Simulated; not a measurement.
# Ga2SmS4, PBE: a self-consistent calculation at fixed positions

Program: an electronic-structure code (development build), plane waves with its own PAW datasets. The cell is a known structure type with other elements put in, then strained and with its atoms displaced. It was generated, and needn't be a real material.

## Input

Lengths are in Å, energies in eV and positions fractional. Keys for the starting density, mixing and convergence are left out.

```yaml
crystal:
  lattice:
    - [0.007281, 5.733024, 0.00205]
    - [5.743041, 0.007281, -0.004841]
    - [2.879534, 2.868301, -5.191528]
  atoms:
    - { symbol: Ga, position: [0.488571, 0.492366, 0.998922] }
    - { symbol: Ga, position: [0.742836, 0.251698, 0.506775] }
    - { symbol: Sm, position: [0.000284, 0.00393, 0.012303] }
    - { symbol: S, position: [0.418094, 0.426874, 0.712811] }
    - { symbol: S, position: [0.602004, 0.13646, 0.263386] }
    - { symbol: S, position: [0.872288, 0.845108, 0.737276] }
    - { symbol: S, position: [0.1384, 0.584718, 0.288479] }
kpoints:
  mp_grid: { grid: [4, 4, 4], shift: [0.5, 0.0, 0.0] }
magnetization:
  spin_polarized: true
scf:
  occupations: { method: methfessel_paxton, width: 0.0148 }
hamiltonian:
  pseudopotentials: { kind: paw }
  xc: pbe
basis:
  ecutwfc: 420
```

## Result

- Free energy: -19425.1691 eV per cell, -2775.0242 eV per atom (its zero depends on the PAW datasets)
- Energy extrapolated to zero smearing: -19425.1692 eV per cell
- Valence electrons: 66
- k-points at the start of the run: 32
- Spin: collinear
- Total spin moment of the cell: about 6.0 μB

Electrons near each atom are the smooth valence density's integral over a sphere (radii in Å: Ga 1.40, Sm 1.40, S 1.32). The spheres may overlap, only waves up to 11 Å⁻¹ are summed, and the values aren't ionic charges. The spin moments are the program's own, from other spheres that don't overlap.

| Atom | Electrons | Spin moment, μB |
|---|---|---|
| Ga 1 | 12.20 | 0.01 |
| Ga 2 | 12.06 | 0.03 |
| Sm 3 | 13.92 | 5.51 |
| S 4 | 5.41 | 0.01 |
| S 5 | 5.43 | 0.00 |
| S 6 | 5.33 | 0.00 |
| S 7 | 5.37 | 0.00 |

Long-wave Fourier components of the smooth valence density, as its integral over the cell times exp(-iG·r), in electrons:

| h k l | d, Å | Re | Im |
|---|---|---|---|
| 0 0 1 | 5.190 | 9.58 | -0.42 |
| 0 1 1 | 5.029 | 0.32 | 8.45 |
| 0 1 0 | 5.022 | -1.21 | -11.2 |
| 1 0 0 | 5.020 | -0.61 | 10.5 |
| 1 0 1 | 5.017 | -0.12 | -11.9 |
| 1 1 1 | 4.062 | 11.3 | 0.20 |
| 1 -1 0 | 4.052 | 11.3 | -0.05 |
| 1 1 2 | 3.200 | 27.2 | -12.5 |
| 1 1 0 | 3.198 | 28.2 | 12.5 |
| 1 -1 -1 | 3.197 | 27.2 | -9.63 |
| 1 -1 1 | 3.191 | 28.6 | 11.2 |
| 0 1 2 | 2.966 | -0.64 | -11.2 |
| 1 0 -1 | 2.963 | 1.77 | -8.24 |
| 0 1 -1 | 2.962 | 2.01 | 9.21 |

This state isn't known to be the ground state. An open f shell has many self-consistent states, and a run often ends in a higher one.
